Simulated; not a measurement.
# La2Ge4Si2Li, RPBE: a self-consistent calculation at fixed positions

Program: an electronic-structure code (development build), plane waves with its own PAW datasets. The cell is disordered. It was generated, and needn't be a real material.

## Input

Lengths are in Å, energies in eV and positions fractional. Keys for the starting density, mixing and convergence are left out.

```yaml
crystal:
  lattice:
    - [5.92381, -1.117293, -1.078131]
    - [0.540063, 6.34297, -0.422121]
    - [-0.425224, -0.176606, 5.740662]
  atoms:
    - { symbol: La, position: [0.151673, 0.220222, 0.917491] }
    - { symbol: La, position: [0.469895, 0.737661, 0.195419] }
    - { symbol: Ge, position: [0.976326, 0.845709, 0.172363] }
    - { symbol: Ge, position: [0.366127, 0.263955, 0.474798] }
    - { symbol: Ge, position: [0.91566, 0.80598, 0.598382] }
    - { symbol: Ge, position: [0.664934, 0.546992, 0.767803] }
    - { symbol: Si, position: [0.25018, 0.603013, 0.65226] }
    - { symbol: Si, position: [0.484763, 0.958158, 0.707092] }
    - { symbol: Li, position: [0.908018, 0.453341, 0.290513] }
kpoints:
  mp_grid: { grid: [3, 3, 3], shift: [0.5, 0.0, 0.0] }
magnetization:
  spin_polarized: false
scf:
  occupations: { method: gaussian, width: 0.0232 }
  lower_state_search: "off"
hamiltonian:
  pseudopotentials: { kind: paw }
  xc: rpbe
basis:
  ecutwfc: 420
```

## Result

- Free energy: -31206.5327 eV per cell, -3467.3925 eV per atom (its zero depends on the PAW datasets)
- Energy extrapolated to zero smearing: -31206.5317 eV per cell
- Valence electrons: 89
- k-points at the start of the run: 14
- Spin: not polarised

Electrons near each atom are the smooth valence density's integral over a sphere (radii in Å: La 1.40, Ge 1.40, Si 1.40, Li 1.40). The spheres may overlap, only waves up to 11 Å⁻¹ are summed, and the values aren't ionic charges.

| Atom | Electrons |
|---|---|
| La 1 | 8.25 |
| La 2 | 8.29 |
| Ge 3 | 12.80 |
| Ge 4 | 12.96 |
| Ge 5 | 12.99 |
| Ge 6 | 12.93 |
| Si 7 | 3.44 |
| Si 8 | 3.16 |
| Li 9 | 2.65 |

Long-wave Fourier components of the smooth valence density, as its integral over the cell times exp(-iG·r), in electrons:

| h k l | d, Å | Re | Im |
|---|---|---|---|
| 0 1 0 | 6.303 | -2.63 | 15.5 |
| 1 0 0 | 5.902 | 4.31 | -0.45 |
| 0 0 1 | 5.543 | -8.59 | 5.65 |
| 1 0 -1 | 4.672 | 14.0 | 6.51 |
| 1 -1 0 | 4.583 | 34.5 | -19.7 |
| 0 1 -1 | 4.455 | -2.60 | 13.8 |
| 1 1 0 | 4.077 | -6.83 | 7.59 |
| 0 1 1 | 3.921 | 4.74 | -6.75 |
| 1 1 -1 | 3.782 | -0.23 | -14.4 |
| 1 -1 -1 | 3.726 | -10.6 | 3.18 |
| 1 0 1 | 3.611 | -3.47 | -3.23 |
| 1 -1 1 | 3.366 | -0.73 | 16.8 |
| 0 2 0 | 3.151 | -18.0 | 9.99 |
| 2 0 0 | 2.951 | 11.0 | 11.8 |

This state isn't known to be the ground state.
